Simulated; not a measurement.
# Ba2Ti2O6, PBE +U: a self-consistent calculation at fixed positions

Program: an electronic-structure code (development build), plane waves with its own PAW datasets. The cell matches entry 9014756 of the Crystallography Open Database, at 0.993 times its volume per atom.

## Input

Lengths are in Å, energies in eV and positions fractional. Keys for the starting density, mixing and convergence are left out.

```yaml
crystal:
  lattice:
    - [4.00558191, 3.99525475, 0.0]
    - [0.02063437, 4.00555198, 3.9952348]
    - [4.00558191, 0.01029723, 3.9952348]
  atoms:
    - { symbol: Ba, position: [0.0, 0.0, 0.0] }
    - { symbol: Ba, position: [0.5, 0.5, 0.5] }
    - { symbol: Ti, position: [0.243, 0.243, 0.243] }
    - { symbol: Ti, position: [0.743, 0.743, 0.743] }
    - { symbol: O, position: [0.49915, 0.00925, 0.00925] }
    - { symbol: O, position: [0.99915, 0.50925, 0.50925] }
    - { symbol: O, position: [0.00925, 0.49915, 0.00925] }
    - { symbol: O, position: [0.50925, 0.99915, 0.50925] }
    - { symbol: O, position: [0.00925, 0.00925, 0.49915] }
    - { symbol: O, position: [0.50925, 0.50925, 0.99915] }
kpoints:
  mp_grid: { grid: [4, 4, 4], shift: [0.5, 0.5, 0.5] }
magnetization:
  spin_polarized: false
scf:
  occupations: { method: cold, width: 0.0191 }
hamiltonian:
  pseudopotentials: { kind: paw }
  xc: pbe
  hubbard:
    projectors: all-electron-ortho-atomic
    sites: [{ species: Ti, l: d, u_eff: 5.72 }]
basis:
  ecutwfc: 420
```

## Result

- Free energy: -20309.2107 eV per cell, -2030.9211 eV per atom (its zero depends on the PAW datasets)
- Energy extrapolated to zero smearing: -20309.2107 eV per cell
- Valence electrons: 80
- k-points at the start of the run: 10
- Spin: not polarised

Electrons near each atom are the smooth valence density's integral over a sphere (radii in Å: Ba 1.40, Ti 1.40, O 0.95). The spheres may overlap, only waves up to 11 Å⁻¹ are summed, and the values aren't ionic charges.

| Atom | Electrons |
|---|---|
| Ba 1 | 7.46 |
| Ba 2 | 7.46 |
| Ti 3 | 11.84 |
| Ti 4 | 11.84 |
| O 5 | 5.76 |
| O 6 | 5.76 |
| O 7 | 5.76 |
| O 8 | 5.76 |
| O 9 | 5.76 |
| O 10 | 5.76 |

Eigenvalues of the Hubbard occupation matrices (for one spin):

- Ti 3 3d: 0.16 0.17 0.17 0.29 0.29
- Ti 4 3d: 0.16 0.17 0.17 0.29 0.29

Long-wave Fourier components of the smooth valence density, as its integral over the cell times exp(-iG·r), in electrons:

| h k l | d, Å | Re | Im |
|---|---|---|---|
| 0 1 1 | 3.995 | -16.9 | -1.65 |
| 1 0 1 | 3.995 | -16.9 | -1.65 |
| 1 1 0 | 3.995 | -16.9 | -1.65 |
| 1 1 2 | 2.829 | 10.9 | 4.49 |
| 1 2 1 | 2.829 | 10.9 | 4.49 |
| 2 1 1 | 2.829 | 10.9 | 4.49 |
| 1 0 -1 | 2.821 | 10.9 | 0.00 |
| 1 -1 0 | 2.821 | 10.9 | 0.00 |
| 0 1 -1 | 2.821 | 10.9 | 0.00 |
| 2 2 2 | 2.313 | 14.1 | -7.90 |
| 0 0 2 | 2.305 | 14.2 | -2.64 |
| 0 2 0 | 2.305 | 14.2 | -2.64 |
| 2 0 0 | 2.305 | 14.2 | -2.64 |
| 0 2 2 | 1.998 | 29.2 | -1.09 |

This state isn't known to be the ground state.
